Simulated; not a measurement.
# Rh3In3Gd3, PBE: a self-consistent calculation at fixed positions

Program: an electronic-structure code (development build), plane waves with its own PAW datasets. The cell is strained, with displaced atoms. It was generated, and needn't be a real material.

## Input

Lengths are in Å, energies in eV and positions fractional. Keys for the starting density, mixing and convergence are left out.

```yaml
crystal:
  lattice:
    - [7.36689, -0.167092, -0.106132]
    - [-3.828151, 6.468644, -0.11425]
    - [-0.055713, -0.101418, 4.257978]
  atoms:
    - { symbol: Rh, position: [0.325051, 0.661093, 0.091718] }
    - { symbol: Rh, position: [0.630486, 0.326132, 0.995133] }
    - { symbol: Rh, position: [0.018898, 0.006059, 0.577754] }
    - { symbol: In, position: [0.242968, 0.96718, 0.034089] }
    - { symbol: In, position: [0.744497, 0.742026, 0.949729] }
    - { symbol: In, position: [0.001715, 0.263963, 0.048084] }
    - { symbol: Gd, position: [0.595736, 0.016415, 0.487603] }
    - { symbol: Gd, position: [0.425537, 0.427522, 0.518093] }
    - { symbol: Gd, position: [0.964843, 0.523356, 0.518111] }
kpoints:
  mp_grid: { grid: [3, 3, 4], shift: [0.0, 0.0, 0.5] }
magnetization:
  spin_polarized: false
scf:
  occupations: { method: fermi_dirac }
  lower_state_search: "off"
hamiltonian:
  pseudopotentials: { kind: paw }
  xc: pbe
basis:
  ecutwfc: 420
```

## Result

- Free energy: -63982.6598 eV per cell, -7109.1844 eV per atom (its zero depends on the PAW datasets)
- Energy extrapolated to zero smearing: -63981.4017 eV per cell
- Valence electrons: 144
- k-points at the start of the run: 18
- Spin: not polarised

Electrons near each atom are the smooth valence density's integral over a sphere (radii in Å: Rh 1.40, In 1.40, Gd 1.40). The spheres may overlap, only waves up to 11 Å⁻¹ are summed, and the values aren't ionic charges.

| Atom | Electrons |
|---|---|
| Rh 1 | 16.29 |
| Rh 2 | 16.29 |
| Rh 3 | 16.23 |
| In 4 | 11.62 |
| In 5 | 11.62 |
| In 6 | 11.64 |
| Gd 7 | 15.90 |
| Gd 8 | 15.93 |
| Gd 9 | 15.92 |

Long-wave Fourier components of the smooth valence density, as its integral over the cell times exp(-iG·r), in electrons:

| h k l | d, Å | Re | Im |
|---|---|---|---|
| 1 -1 0 | 6.505 | -1.82 | -0.54 |
| 0 1 0 | 6.374 | -4.29 | -5.05 |
| 1 0 0 | 6.249 | -2.32 | 0.82 |
| 0 0 1 | 4.253 | 0.89 | -0.55 |
| 1 -2 0 | 3.756 | 13.1 | -1.67 |
| 2 -1 0 | 3.679 | 11.0 | -1.27 |
| 0 1 -1 | 3.624 | -5.77 | 0.80 |
| 1 1 0 | 3.608 | 14.9 | 1.11 |
| 1 0 -1 | 3.600 | 2.82 | -9.93 |
| 1 -1 1 | 3.560 | 4.07 | 9.52 |
| 1 -1 -1 | 3.559 | -12.5 | -16.9 |
| 0 1 1 | 3.457 | -2.45 | 8.45 |
| 1 0 1 | 3.437 | -15.4 | 3.31 |
| 2 -2 0 | 3.253 | 15.2 | -5.27 |

This state isn't known to be the ground state.
